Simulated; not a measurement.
# In6Eu, a composed functional: a self-consistent calculation at fixed positions

Program: an electronic-structure code (development build), plane waves with its own PAW datasets. The system is an isolated atom, molecule or cluster in a periodic box.

## Input

Lengths are in Å, energies in eV and positions fractional. Keys for the starting density, mixing and convergence are left out.

```yaml
crystal:
  lattice:
    - [12.926747, 0.0, 0.0]
    - [0.0, 13.710949, 0.0]
    - [0.0, 0.0, 12.532716]
  atoms:
    - { symbol: In, position: [0.32954238, 0.536786565, 0.592104339] }
    - { symbol: In, position: [0.342463047, 0.484309718, 0.365334277] }
    - { symbol: In, position: [0.643185198, 0.361577338, 0.660096749] }
    - { symbol: In, position: [0.652623785, 0.310694106, 0.426867098] }
    - { symbol: In, position: [0.661308513, 0.689305894, 0.572256698] }
    - { symbol: In, position: [0.67045762, 0.641714238, 0.339903251] }
    - { symbol: Eu, position: [0.547237596, 0.504646784, 0.499061888], spin: 7 }
kpoints:
  mp_grid: { grid: [1, 1, 1], shift: [0.0, 0.0, 0.0] }
magnetization:
  spin_polarized: true
scf:
  occupations: { method: fermi_dirac }
hamiltonian:
  pseudopotentials: { kind: paw }
  xc: { exchange: r2scan, correlation: pbe }
basis:
  ecutwfc: 500
```

## Result

- Free energy: -42437.4165 eV per cell, -6062.4881 eV per atom (its zero depends on the PAW datasets)
- Energy extrapolated to zero smearing: -42437.3818 eV per cell
- Valence electrons: 95
- k-points at the start of the run: 1
- Spin: collinear
- Total spin moment of the cell: about 8.9 μB

Electrons near each atom are the smooth valence density's integral over a sphere (radii in Å: In 1.40, Eu 1.40). The spheres may overlap, only waves up to 11 Å⁻¹ are summed, and the values aren't ionic charges. The spin moments are the program's own, from other spheres that don't overlap.

| Atom | Electrons | Spin moment, μB |
|---|---|---|
| In 1 | 11.31 | 0.20 |
| In 2 | 11.30 | 0.20 |
| In 3 | 11.30 | -0.20 |
| In 4 | 11.29 | -0.20 |
| In 5 | 11.31 | 0.20 |
| In 6 | 11.29 | 0.21 |
| Eu 7 | 14.90 | 6.94 |

Long-wave Fourier components of the smooth valence density, as its integral over the cell times exp(-iG·r), in electrons:

| h k l | d, Å | Re | Im |
|---|---|---|---|
| 0 1 0 | 13.711 | -66.6 | 2.23 |
| 1 0 0 | 12.927 | -56.2 | 25.0 |
| 0 0 1 | 12.533 | -70.8 | -2.67 |
| 1 1 0 | 9.406 | 40.8 | -3.96 |
| 1 -1 0 | 9.406 | 41.0 | -5.32 |
| 0 1 1 | 9.251 | 53.3 | 0.43 |
| 0 1 -1 | 9.251 | 46.5 | -4.55 |
| 1 0 1 | 8.998 | 42.4 | -17.1 |
| 1 0 -1 | 8.998 | 44.1 | -18.5 |
| 1 1 1 | 7.523 | -32.9 | 8.47 |
| 1 1 -1 | 7.523 | -31.8 | -2.77 |
| 1 -1 1 | 7.523 | -28.3 | -4.72 |
| 1 -1 -1 | 7.523 | -34.9 | 10.5 |
| 0 2 0 | 6.856 | 15.5 | -3.55 |

This state isn't known to be the ground state.
